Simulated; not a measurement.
# Ni8B4Pb4Ag4Br4O4, PBE: a self-consistent calculation at fixed positions

Program: an electronic-structure code (development build), plane waves with its own PAW datasets. The cell is a stack of two films. It was generated, and needn't be a real material.

## Input

Lengths are in Å, energies in eV and positions fractional. Keys for the starting density, mixing and convergence are left out.

```yaml
crystal:
  lattice:
    - [4.608966, 0.006784, -0.036267]
    - [0.006221, 3.952416, -0.003085]
    - [-0.207968, -0.019292, 25.829923]
  atoms:
    - { symbol: Ni, position: [0.632378, 0.386058, 0.056456], spin: 2.0 }
    - { symbol: Ni, position: [0.122654, 0.878585, 0.166737], spin: 2.0 }
    - { symbol: Ni, position: [0.293253, 0.884434, 0.054089], spin: 2.0 }
    - { symbol: Ni, position: [0.787275, 0.394364, 0.166266], spin: 2.0 }
    - { symbol: Ni, position: [0.788574, 0.889153, 0.091721], spin: 2.0 }
    - { symbol: Ni, position: [0.291279, 0.381744, 0.201427], spin: 2.0 }
    - { symbol: Ni, position: [0.12764, 0.386617, 0.094806], spin: 2.0 }
    - { symbol: Ni, position: [0.632221, 0.896685, 0.20556], spin: 2.0 }
    - { symbol: B, position: [0.954642, 0.639787, 0.020133] }
    - { symbol: B, position: [0.473475, 0.14941, 0.129131] }
    - { symbol: B, position: [0.971549, 0.134791, 0.017982] }
    - { symbol: B, position: [0.451155, 0.650937, 0.128523] }
    - { symbol: Pb, position: [0.770384, 0.890454, 0.281274] }
    - { symbol: Pb, position: [0.767699, 0.90641, 0.65176] }
    - { symbol: Pb, position: [0.2895, 0.394908, 0.359974] }
    - { symbol: Pb, position: [0.275053, 0.379976, 0.732795] }
    - { symbol: Ag, position: [0.776611, 0.890195, 0.447452] }
    - { symbol: Ag, position: [0.771722, 0.896915, 0.819315] }
    - { symbol: Ag, position: [0.269261, 0.387692, 0.562952] }
    - { symbol: Ag, position: [0.278495, 0.378664, 0.93597] }
    - { symbol: Br, position: [0.764724, 0.888111, 0.54272] }
    - { symbol: Br, position: [0.782449, 0.894479, 0.91109] }
    - { symbol: Br, position: [0.274404, 0.393215, 0.471335] }
    - { symbol: Br, position: [0.284115, 0.381989, 0.843432] }
    - { symbol: O, position: [0.282414, 0.897604, 0.319868] }
    - { symbol: O, position: [0.275476, 0.904942, 0.692995] }
    - { symbol: O, position: [0.781907, 0.407142, 0.322301] }
    - { symbol: O, position: [0.775171, 0.388341, 0.692994] }
kpoints:
  mp_grid: { grid: [4, 5, 1], shift: [0.0, 0.5, 0.0] }
magnetization:
  spin_polarized: true
scf:
  occupations: { method: fermi_dirac }
hamiltonian:
  pseudopotentials: { kind: paw }
  xc: pbe
basis:
  ecutwfc: 420
```

## Result

- Free energy: -138722.1030 eV per cell, -4954.3608 eV per atom (its zero depends on the PAW datasets)
- Energy extrapolated to zero smearing: -138721.8801 eV per cell
- Valence electrons: 340
- k-points at the start of the run: 11
- Spin: collinear, with every site's spin moment under 0.01 μB

Electrons near each atom are the smooth valence density's integral over a sphere (radii in Å: Ni 1.38, B 1.15, Pb 1.40, Ag 1.40, Br 1.40, O 0.95). The spheres may overlap, only waves up to 11 Å⁻¹ are summed, and the values aren't ionic charges.

| Atom | Electrons |
|---|---|
| Ni 1 | 18.20 |
| Ni 2 | 18.14 |
| Ni 3 | 18.19 |
| Ni 4 | 18.19 |
| Ni 5 | 18.37 |
| Ni 6 | 17.77 |
| Ni 7 | 18.33 |
| Ni 8 | 18.47 |
| B 9 | 2.76 |
| B 10 | 3.19 |
| B 11 | 2.72 |
| B 12 | 3.18 |
| Pb 13 | 12.31 |
| Pb 14 | 12.00 |
| Pb 15 | 12.03 |
| Pb 16 | 12.01 |
| Ag 17 | 17.90 |
| Ag 18 | 17.95 |
| Ag 19 | 17.97 |
| Ag 20 | 17.93 |
| Br 21 | 6.17 |
| Br 22 | 6.16 |
| Br 23 | 6.19 |
| Br 24 | 6.17 |
| O 25 | 5.60 |
| O 26 | 5.61 |
| O 27 | 5.60 |
| O 28 | 5.60 |

Long-wave Fourier components of the smooth valence density, as its integral over the cell times exp(-iG·r), in electrons:

| h k l | d, Å | Re | Im |
|---|---|---|---|
| 0 0 1 | 25.828 | 57.7 | -65.5 |
| 0 0 2 | 12.914 | -8.83 | -71.5 |
| 0 0 3 | 8.609 | -37.2 | -31.7 |
| 0 0 4 | 6.457 | -23.7 | -0.18 |
| 0 0 5 | 5.165 | -13.4 | -4.14 |
| 1 0 0 | 4.609 | -1.89 | 1.51 |
| 1 0 -1 | 4.549 | -5.23 | -5.49 |
| 1 0 1 | 4.524 | 8.94 | -6.10 |
| 1 0 -2 | 4.362 | 3.45 | -9.45 |
| 1 0 2 | 4.319 | -0.28 | -22.6 |
| 0 0 6 | 4.305 | -0.15 | -30.7 |
| 1 0 -3 | 4.090 | -24.3 | -4.70 |
| 1 0 3 | 4.036 | 2.77 | -27.3 |
| 0 1 0 | 3.952 | 2.35 | -2.74 |

This state isn't known to be the ground state.
